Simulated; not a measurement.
# Al2W2O8, PBE: a self-consistent calculation at fixed positions

Program: an electronic-structure code (development build), plane waves with its own PAW datasets. The cell is strained, with displaced atoms. It was generated, and needn't be a real material.

## Input

Lengths are in Å, energies in eV and positions fractional. Keys for the starting density, mixing and convergence are left out.

```yaml
crystal:
  lattice:
    - [4.58382, 2.939119, 0.035297]
    - [4.580398, -2.933679, -0.031146]
    - [0.181279, -0.052735, -4.579985]
  atoms:
    - { symbol: Al, position: [0.263266, 0.255549, 0.516397] }
    - { symbol: Al, position: [0.733478, 0.750685, 0.492484] }
    - { symbol: W, position: [0.777465, 0.216655, 0.992243] }
    - { symbol: W, position: [0.232544, 0.77933, 0.00419] }
    - { symbol: O, position: [0.395477, 0.895375, 0.719287] }
    - { symbol: O, position: [0.100466, 0.601602, 0.322407] }
    - { symbol: O, position: [0.615366, 0.086115, 0.314022] }
    - { symbol: O, position: [0.899582, 0.39205, 0.702121] }
    - { symbol: O, position: [0.110724, 0.109482, 0.221031] }
    - { symbol: O, position: [0.88854, 0.894095, 0.76999] }
    - { symbol: O, position: [0.386108, 0.414257, 0.80036] }
    - { symbol: O, position: [0.59068, 0.593147, 0.195287] }
kpoints:
  mp_grid: { grid: [4, 4, 4], shift: [0.5, 0.5, 0.5] }
magnetization:
  spin_polarized: false
scf:
  occupations: { method: fermi_dirac }
  lower_state_search: "off"
hamiltonian:
  pseudopotentials: { kind: paw }
  xc: pbe
basis:
  ecutwfc: 420
```

## Result

- Free energy: -26393.1535 eV per cell, -2199.4295 eV per atom (its zero depends on the PAW datasets)
- Energy extrapolated to zero smearing: -26393.1520 eV per cell
- Valence electrons: 82
- k-points at the start of the run: 32
- Spin: not polarised

Electrons near each atom are the smooth valence density's integral over a sphere (radii in Å: Al 1.40, W 1.40, O 0.95). The spheres may overlap, only waves up to 11 Å⁻¹ are summed, and the values aren't ionic charges.

| Atom | Electrons |
|---|---|
| Al 1 | 3.37 |
| Al 2 | 3.48 |
| W 3 | 13.21 |
| W 4 | 13.41 |
| O 5 | 5.90 |
| O 6 | 5.81 |
| O 7 | 5.85 |
| O 8 | 5.83 |
| O 9 | 5.83 |
| O 10 | 5.83 |
| O 11 | 5.78 |
| O 12 | 5.79 |

Long-wave Fourier components of the smooth valence density, as its integral over the cell times exp(-iG·r), in electrons:

| h k l | d, Å | Re | Im |
|---|---|---|---|
| 1 0 0 | 4.947 | 2.76 | -0.45 |
| 0 1 0 | 4.938 | 3.62 | 0.53 |
| 0 0 1 | 4.579 | 15.5 | 0.96 |
| 1 1 0 | 4.579 | 17.5 | -0.21 |
| 0 1 1 | 3.427 | 2.21 | -0.15 |
| 1 0 1 | 3.364 | -0.21 | -0.43 |
| 1 0 -1 | 3.357 | 0.92 | -0.86 |
| 1 1 1 | 3.303 | 19.5 | -2.12 |
| 0 1 -1 | 3.292 | 2.22 | 0.20 |
| 1 1 -1 | 3.176 | 19.7 | -2.29 |
| 1 -1 0 | 2.936 | -12.4 | 2.61 |
| 2 1 0 | 2.711 | -0.94 | 0.33 |
| 1 2 0 | 2.706 | 0.65 | 0.17 |
| 1 -1 -1 | 2.498 | -1.61 | 0.96 |

This state isn't known to be the ground state.
